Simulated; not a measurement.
# Eu3Ga, PBE: a self-consistent calculation at fixed positions

Program: an electronic-structure code (development build), plane waves with its own PAW datasets. The cell is a known structure type with other elements put in, then strained and with its atoms displaced. It was generated, and needn't be a real material.

## Input

Lengths are in Å, energies in eV and positions fractional. Keys for the starting density, mixing and convergence are left out.

```yaml
crystal:
  lattice:
    - [5.266861, -0.008311, 0.056712]
    - [-0.008311, 5.046366, -0.001538]
    - [0.056712, -0.001538, 5.25072]
  atoms:
    - { symbol: Eu, position: [0.964476, 0.500325, 0.437568] }
    - { symbol: Eu, position: [0.518065, 0.946547, 0.488396] }
    - { symbol: Eu, position: [0.435668, 0.517719, 0.012075] }
    - { symbol: Ga, position: [0.958762, 0.981119, 0.95683] }
kpoints:
  mp_grid: { grid: [4, 4, 4], shift: [0.0, 0.5, 0.0] }
magnetization:
  spin_polarized: false
scf:
  occupations: { method: fermi_dirac }
  lower_state_search: "off"
hamiltonian:
  pseudopotentials: { kind: paw }
  xc: pbe
basis:
  ecutwfc: 420
```

## Result

- Free energy: -30062.6742 eV per cell, -7515.6686 eV per atom (its zero depends on the PAW datasets)
- Energy extrapolated to zero smearing: -30061.4253 eV per cell
- Valence electrons: 64
- k-points at the start of the run: 32
- Spin: not polarised

Electrons near each atom are the smooth valence density's integral over a sphere (radii in Å: Eu 1.40, Ga 1.40). The spheres may overlap, only waves up to 11 Å⁻¹ are summed, and the values aren't ionic charges.

| Atom | Electrons |
|---|---|
| Eu 1 | 14.74 |
| Eu 2 | 14.74 |
| Eu 3 | 14.74 |
| Ga 4 | 11.71 |

Long-wave Fourier components of the smooth valence density, as its integral over the cell times exp(-iG·r), in electrons:

| h k l | d, Å | Re | Im |
|---|---|---|---|
| 1 0 0 | 5.266 | -1.78 | 2.14 |
| 0 0 1 | 5.250 | -1.63 | -4.22 |
| 0 1 0 | 5.046 | -2.90 | 7.33 |
| 1 0 1 | 3.759 | 0.09 | -5.55 |
| 1 0 -1 | 3.678 | 0.15 | -5.52 |
| 1 -1 0 | 3.649 | -1.23 | 9.28 |
| 0 1 -1 | 3.639 | -1.69 | -8.35 |
| 1 1 0 | 3.638 | -1.72 | 2.00 |
| 0 1 1 | 3.637 | -1.52 | 5.70 |
| 1 -1 1 | 3.018 | 33.8 | 9.75 |
| 1 1 1 | 3.010 | 33.7 | 15.9 |
| 1 -1 -1 | 2.975 | 34.4 | -2.19 |
| 1 1 -1 | 2.970 | 36.5 | 4.18 |
| 2 0 0 | 2.633 | 29.1 | 12.0 |

This state isn't known to be the ground state.
